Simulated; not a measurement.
# Cm2Si4, PBEsol with spin-orbit coupling: a self-consistent calculation at fixed positions

Program: an electronic-structure code (development build), plane waves with its own PAW datasets. The cell matches entry 1536282 of the Crystallography Open Database, at 0.973 times its volume per atom.

## Input

Lengths are in Å, energies in eV and positions fractional. Keys for the starting density, mixing and convergence are left out.

```yaml
crystal:
  lattice:
    - [-1.96365444, 1.96365444, 6.79821824]
    - [1.96365444, -1.96365444, 6.79821824]
    - [1.96365444, 1.96365444, -6.79821824]
  atoms:
    - { symbol: Cm, position: [0.0, 0.0, 0.0], spin: 7, spin_axis: [0.2674, 0.2674, -0.92574] }
    - { symbol: Cm, position: [0.75, 0.25, 0.5], spin: 7, spin_axis: [0.2674, 0.2674, -0.92574] }
    - { symbol: Si, position: [0.417, 0.417, 0.0] }
    - { symbol: Si, position: [0.167, 0.667, 0.5] }
    - { symbol: Si, position: [0.333, 0.833, 0.5] }
    - { symbol: Si, position: [0.583, 0.583, 0.0] }
kpoints:
  mp_grid: { grid: [5, 5, 6], shift: [0.5, 0.5, 0.0] }
magnetization:
  noncollinear: true
  spin_orbit: true
scf:
  occupations: { method: fermi_dirac, width: 0.0545 }
hamiltonian:
  pseudopotentials: { kind: paw_fr }
  xc: pbesol
basis:
  ecutwfc: 420
```

## Result

- Free energy: -34696.9061 eV per cell, -5782.8177 eV per atom (its zero depends on the PAW datasets)
- Energy extrapolated to zero smearing: -34696.8874 eV per cell
- Valence electrons: 52
- k-points at the start of the run: 48
- Spin: spinor wavefunctions
- Total spin moment of the cell: about (1.1, 1.1, -11.6) μB

Electrons near each atom are the smooth valence density's integral over a sphere (radii in Å: Cm 1.40, Si 1.40). The spheres may overlap, only waves up to 11 Å⁻¹ are summed, and the values aren't ionic charges. The spin moments are the program's own, under a smooth weight round each atom that overlaps its neighbours', so an atom can show some of a neighbour's spin and they needn't add up to the total.

| Atom | Electrons | Spin moment (x, y, z), μB |
|---|---|---|
| Cm 1 | 15.53 | 0.52, 0.52, -5.34 |
| Cm 2 | 15.53 | 0.52, 0.52, -5.34 |
| Si 3 | 3.88 | -0.01, -0.01, 0.07 |
| Si 4 | 3.88 | -0.01, -0.01, 0.07 |
| Si 5 | 3.88 | -0.01, -0.01, 0.07 |
| Si 6 | 3.88 | -0.01, -0.01, 0.07 |

Long-wave Fourier components of the smooth valence density, as its integral over the cell times exp(-iG·r), in electrons:

| h k l | d, Å | Re | Im |
|---|---|---|---|
| 0 1 0 | 3.773 | 8.61 | -8.61 |
| 0 1 -1 | 3.773 | 8.61 | 8.61 |
| 1 0 0 | 3.773 | 8.61 | 8.61 |
| 1 0 -1 | 3.773 | 8.61 | -8.61 |
| 2 2 -2 | 3.399 | 18.6 | 0.00 |
| 1 2 -2 | 2.968 | 9.40 | -9.40 |
| 1 2 -1 | 2.968 | 9.40 | 9.40 |
| 2 1 -2 | 2.968 | 9.40 | 9.40 |
| 2 1 -1 | 2.968 | 9.40 | -9.40 |
| 0 2 -1 | 2.571 | 17.1 | 0.00 |
| 1 1 0 | 2.571 | 17.1 | 0.00 |
| 1 1 -2 | 2.571 | 17.1 | 0.00 |
| 2 0 -1 | 2.571 | 17.1 | 0.00 |
| 2 3 -3 | 2.236 | 6.97 | 6.97 |

This state isn't known to be the ground state. An open f shell has many self-consistent states, and a run often ends in a higher one.
